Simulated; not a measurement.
# HClGaCa, PBE: a self-consistent calculation at fixed positions

Program: an electronic-structure code (development build), plane waves with its own PAW datasets. The cell is a known structure type with other elements put in, at an estimated volume. It was generated, and needn't be a real material.

## Input

Lengths are in Å, energies in eV and positions fractional. Keys for the starting density, mixing and convergence are left out.

```yaml
crystal:
  lattice:
    - [2.231178, 3.86451, 0.0]
    - [-2.231178, 3.86451, 0.0]
    - [0.0, 0.0, 5.055309]
  atoms:
    - { symbol: H, position: [0.6667, 0.6666, 0.964] }
    - { symbol: Cl, position: [0.3333, 0.3334, 0.4465] }
    - { symbol: Ga, position: [0.6667, 0.6666, 0.6164] }
    - { symbol: Ca, position: [0.0, 0.0, 0.0] }
kpoints:
  mp_grid: { grid: [5, 5, 4], shift: [0.0, 0.0, 0.5] }
magnetization:
  spin_polarized: false
scf:
  occupations: { method: fermi_dirac, width: 0.1321 }
  lower_state_search: "off"
hamiltonian:
  pseudopotentials: { kind: paw }
  xc: pbe
basis:
  ecutwfc: 420
```

## Result

- Free energy: -6696.1609 eV per cell, -1674.0402 eV per atom (its zero depends on the PAW datasets)
- Energy extrapolated to zero smearing: -6696.0988 eV per cell
- Valence electrons: 31
- k-points at the start of the run: 30
- Spin: not polarised

Electrons near each atom are the smooth valence density's integral over a sphere (radii in Å: H 0.66, Cl 1.28, Ga 1.40, Ca 1.40). The spheres may overlap, only waves up to 11 Å⁻¹ are summed, and the values aren't ionic charges.

| Atom | Electrons |
|---|---|
| H 1 | 0.65 |
| Cl 2 | 6.17 |
| Ga 3 | 11.92 |
| Ca 4 | 8.29 |

Long-wave Fourier components of the smooth valence density, as its integral over the cell times exp(-iG·r), in electrons:

| h k l | d, Å | Re | Im |
|---|---|---|---|
| 0 0 1 | 5.055 | -5.03 | 5.82 |
| 0 1 0 | 3.865 | -1.25 | 5.60 |
| 1 0 0 | 3.865 | -1.25 | 5.60 |
| 1 1 0 | 3.865 | -1.25 | -5.60 |
| 0 1 1 | 3.070 | 3.95 | -4.84 |
| 0 1 -1 | 3.070 | 16.9 | 0.18 |
| 1 0 1 | 3.070 | 3.95 | -4.84 |
| 1 0 -1 | 3.070 | 16.9 | 0.18 |
| 1 1 1 | 3.070 | 16.9 | -0.18 |
| 1 1 -1 | 3.070 | 3.95 | 4.84 |
| 0 0 2 | 2.528 | 8.34 | -6.26 |
| 1 2 0 | 2.231 | 14.2 | 0.00 |
| 1 -1 0 | 2.231 | 14.2 | 0.00 |
| 2 1 0 | 2.231 | 14.2 | 0.00 |

This state isn't known to be the ground state.
